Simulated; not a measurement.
# Ru4Br8, PBE: a self-consistent calculation at fixed positions

Program: an electronic-structure code (development build), plane waves with its own PAW datasets. The cell is a known structure type with other elements put in, then strained and with its atoms displaced. It was generated, and needn't be a real material.

## Input

Lengths are in Å, energies in eV and positions fractional. Keys for the starting density, mixing and convergence are left out.

```yaml
crystal:
  lattice:
    - [6.180193, 0.139783, 0.037922]
    - [0.139783, 6.490022, 0.180159]
    - [0.037922, 0.180159, 6.352866]
  atoms:
    - { symbol: Ru, position: [0.012014, 0.995199, 0.979224] }
    - { symbol: Ru, position: [0.464335, 0.993608, 0.493675] }
    - { symbol: Ru, position: [0.459052, 0.497267, 0.990034] }
    - { symbol: Ru, position: [0.034935, 0.498806, 0.51172] }
    - { symbol: Br, position: [0.389502, 0.355316, 0.408311] }
    - { symbol: Br, position: [0.144445, 0.632416, 0.883915] }
    - { symbol: Br, position: [0.893899, 0.121971, 0.642206] }
    - { symbol: Br, position: [0.565616, 0.860654, 0.106054] }
    - { symbol: Br, position: [0.606774, 0.667586, 0.649888] }
    - { symbol: Br, position: [0.885856, 0.409697, 0.112752] }
    - { symbol: Br, position: [0.124402, 0.900451, 0.378403] }
    - { symbol: Br, position: [0.380565, 0.183853, 0.864615] }
kpoints:
  mp_grid: { grid: [3, 3, 3], shift: [0.0, 0.0, 0.5] }
magnetization:
  spin_polarized: false
scf:
  occupations: { method: fermi_dirac }
  lower_state_search: "off"
hamiltonian:
  pseudopotentials: { kind: paw }
  xc: pbe
basis:
  ecutwfc: 420
```

## Result

- Free energy: -45774.0190 eV per cell, -3814.5016 eV per atom (its zero depends on the PAW datasets)
- Energy extrapolated to zero smearing: -45773.8392 eV per cell
- Valence electrons: 120
- k-points at the start of the run: 14
- Spin: not polarised

Electrons near each atom are the smooth valence density's integral over a sphere (radii in Å: Ru 1.40, Br 1.40). The spheres may overlap, only waves up to 11 Å⁻¹ are summed, and the values aren't ionic charges.

| Atom | Electrons |
|---|---|
| Ru 1 | 14.91 |
| Ru 2 | 15.14 |
| Ru 3 | 15.35 |
| Ru 4 | 14.83 |
| Br 5 | 6.25 |
| Br 6 | 6.45 |
| Br 7 | 6.22 |
| Br 8 | 6.09 |
| Br 9 | 6.21 |
| Br 10 | 6.08 |
| Br 11 | 6.24 |
| Br 12 | 6.30 |

Long-wave Fourier components of the smooth valence density, as its integral over the cell times exp(-iG·r), in electrons:

| h k l | d, Å | Re | Im |
|---|---|---|---|
| 0 1 0 | 6.478 | -0.30 | 0.79 |
| 0 0 1 | 6.345 | 0.91 | 6.01 |
| 1 0 0 | 6.176 | -1.48 | -13.6 |
| 0 1 1 | 4.665 | -2.27 | 0.35 |
| 1 1 0 | 4.571 | -0.42 | 0.81 |
| 1 0 1 | 4.448 | -0.08 | 3.28 |
| 0 1 -1 | 4.412 | -3.41 | 1.93 |
| 1 0 -1 | 4.403 | 0.04 | 0.20 |
| 1 -1 0 | 4.375 | 1.33 | 2.73 |
| 1 1 1 | 3.794 | 31.7 | 4.97 |
| 1 -1 -1 | 3.654 | 35.2 | -2.68 |
| 1 1 -1 | 3.629 | 36.0 | 0.10 |
| 1 -1 1 | 3.552 | 28.9 | 5.53 |
| 0 2 0 | 3.239 | 38.1 | 2.70 |

This state isn't known to be the ground state.
